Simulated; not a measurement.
# Se2ScRb, a composed functional: a self-consistent calculation at fixed positions

Program: an electronic-structure code (development build), plane waves with its own PAW datasets. The cell is a known structure type with other elements put in, at an estimated volume, with no exact symmetry. It was generated, and needn't be a real material.

## Input

Lengths are in Å, energies in eV and positions fractional. Keys for the starting density, mixing and convergence are left out.

```yaml
crystal:
  lattice:
    - [2.05302657, 3.58795324, -0.00697984]
    - [-2.06219092, 3.59324379, -0.00048722]
    - [-0.00906551, -2.40178015, 7.66971022]
  atoms:
    - { symbol: Se, position: [0.133366, 0.319257, 0.709539] }
    - { symbol: Se, position: [0.798123, 0.675992, 0.290519] }
    - { symbol: Sc, position: [0.547871, 0.525678, 0.501295] }
    - { symbol: Rb, position: [0.943291, 0.982707, 0.026479] }
kpoints:
  mp_grid: { grid: [5, 5, 3], shift: [0.5, 0.5, 0.0] }
magnetization:
  spin_polarized: false
scf:
  occupations: { method: fermi_dirac, width: 0.0714 }
  lower_state_search: "off"
hamiltonian:
  pseudopotentials: { kind: paw }
  xc: { exchange: slater, correlation: lyp }
basis:
  ecutwfc: 420
```

## Result

- Free energy: -15891.2591 eV per cell, -3972.8148 eV per atom (its zero depends on the PAW datasets)
- Energy extrapolated to zero smearing: -15891.2591 eV per cell
- Valence electrons: 52
- k-points at the start of the run: 38
- Spin: not polarised

Electrons near each atom are the smooth valence density's integral over a sphere (radii in Å: Se 1.40, Sc 1.40, Rb 1.40). The spheres may overlap, only waves up to 11 Å⁻¹ are summed, and the values aren't ionic charges.

| Atom | Electrons |
|---|---|
| Se 1 | 15.03 |
| Se 2 | 15.06 |
| Sc 3 | 9.49 |
| Rb 4 | 7.49 |

Long-wave Fourier components of the smooth valence density, as its integral over the cell times exp(-iG·r), in electrons:

| h k l | d, Å | Re | Im |
|---|---|---|---|
| 0 0 1 | 7.667 | -9.73 | -1.19 |
| 0 0 2 | 3.834 | -9.41 | -1.87 |
| 1 1 -1 | 3.549 | 2.11 | 7.12 |
| 0 1 0 | 3.533 | -12.5 | 1.54 |
| 1 0 0 | 3.522 | 9.64 | 6.44 |
| 1 1 0 | 3.425 | -12.5 | -6.37 |
| 0 1 -1 | 3.412 | -6.51 | -0.01 |
| 1 0 -1 | 3.410 | -11.5 | -4.52 |
| 1 1 -2 | 3.049 | 28.0 | 4.85 |
| 0 1 1 | 3.038 | 32.1 | -0.98 |
| 1 0 1 | 3.026 | 25.4 | 2.24 |
| 1 1 1 | 2.828 | 4.81 | 5.44 |
| 1 0 -2 | 2.824 | -2.92 | 4.12 |
| 0 1 -2 | 2.820 | 14.7 | 2.73 |

This state isn't known to be the ground state.
